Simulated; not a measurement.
# Nb12Tl3, PBE: a self-consistent calculation at fixed positions

Program: an electronic-structure code (development build), plane waves with its own PAW datasets. The cell is a crystal's, with a point defect. It was generated, and needn't be a real material.

## Input

Lengths are in Å, energies in eV and positions fractional. Keys for the starting density, mixing and convergence are left out.

```yaml
crystal:
  lattice:
    - [5.349972, 0.069548, -5.159715]
    - [0.009182, 5.29278, -0.060366]
    - [5.331245, -0.051184, 5.140988]
  atoms:
    - { symbol: Nb, position: [0.38531, 0.996071, 0.895098] }
    - { symbol: Nb, position: [0.877451, 0.039702, 0.374802] }
    - { symbol: Nb, position: [0.260268, 0.758648, 0.24292] }
    - { symbol: Nb, position: [0.735069, 0.743231, 0.764086] }
    - { symbol: Nb, position: [0.125401, 0.985715, 0.627846] }
    - { symbol: Nb, position: [0.639633, 0.986683, 0.127901] }
    - { symbol: Nb, position: [0.262475, 0.260097, 0.244568] }
    - { symbol: Nb, position: [0.746089, 0.217809, 0.745719] }
    - { symbol: Nb, position: [0.120394, 0.489858, 0.8661] }
    - { symbol: Nb, position: [0.614359, 0.483733, 0.363095] }
    - { symbol: Nb, position: [0.371167, 0.510047, 0.616342] }
    - { symbol: Nb, position: [0.882036, 0.464293, 0.106998] }
    - { symbol: Tl, position: [0.014827, 0.020822, 0.013032] }
    - { symbol: Tl, position: [0.512011, 0.003958, 0.5056] }
    - { symbol: Tl, position: [0.490305, 0.494096, 7.0e-06] }
kpoints:
  mp_grid: { grid: [3, 4, 3], shift: [0.0, 0.5, 0.5] }
magnetization:
  spin_polarized: false
scf:
  occupations: { method: fermi_dirac }
  lower_state_search: "off"
hamiltonian:
  pseudopotentials: { kind: paw }
  xc: pbe
basis:
  ecutwfc: 420
```

## Result

- Free energy: -88952.6531 eV per cell, -5930.1769 eV per atom (its zero depends on the PAW datasets)
- Energy extrapolated to zero smearing: -88952.3368 eV per cell
- Valence electrons: 195
- k-points at the start of the run: 18
- Spin: not polarised

Electrons near each atom are the smooth valence density's integral over a sphere (radii in Å: Nb 1.40, Tl 1.40). The spheres may overlap, only waves up to 11 Å⁻¹ are summed, and the values aren't ionic charges.

| Atom | Electrons |
|---|---|
| Nb 1 | 11.49 |
| Nb 2 | 11.43 |
| Nb 3 | 11.45 |
| Nb 4 | 11.45 |
| Nb 5 | 11.29 |
| Nb 6 | 11.53 |
| Nb 7 | 11.49 |
| Nb 8 | 11.48 |
| Nb 9 | 11.52 |
| Nb 10 | 11.48 |
| Nb 11 | 11.47 |
| Nb 12 | 11.56 |
| Tl 13 | 11.82 |
| Tl 14 | 11.75 |
| Tl 15 | 11.81 |

Long-wave Fourier components of the smooth valence density, as its integral over the cell times exp(-iG·r), in electrons:

| h k l | d, Å | Re | Im |
|---|---|---|---|
| 1 0 0 | 7.427 | -13.9 | -0.67 |
| 0 0 1 | 7.401 | 14.7 | -1.31 |
| 1 0 1 | 5.341 | 9.19 | 0.50 |
| 0 1 0 | 5.292 | 11.7 | -5.71 |
| 1 0 -1 | 5.149 | 11.5 | -1.58 |
| 1 1 0 | 4.349 | 12.8 | -0.98 |
| 0 1 -1 | 4.334 | -4.77 | -0.23 |
| 0 1 1 | 4.276 | -12.7 | -0.23 |
| 1 -1 0 | 4.271 | 5.56 | 8.11 |
| 1 1 1 | 3.765 | -13.5 | -8.71 |
| 1 -1 1 | 3.753 | -6.43 | -0.99 |
| 1 1 -1 | 3.734 | -9.55 | -0.44 |
| 2 0 0 | 3.713 | -6.37 | -1.25 |
| 0 0 2 | 3.700 | -5.94 | -2.39 |

This state isn't known to be the ground state.
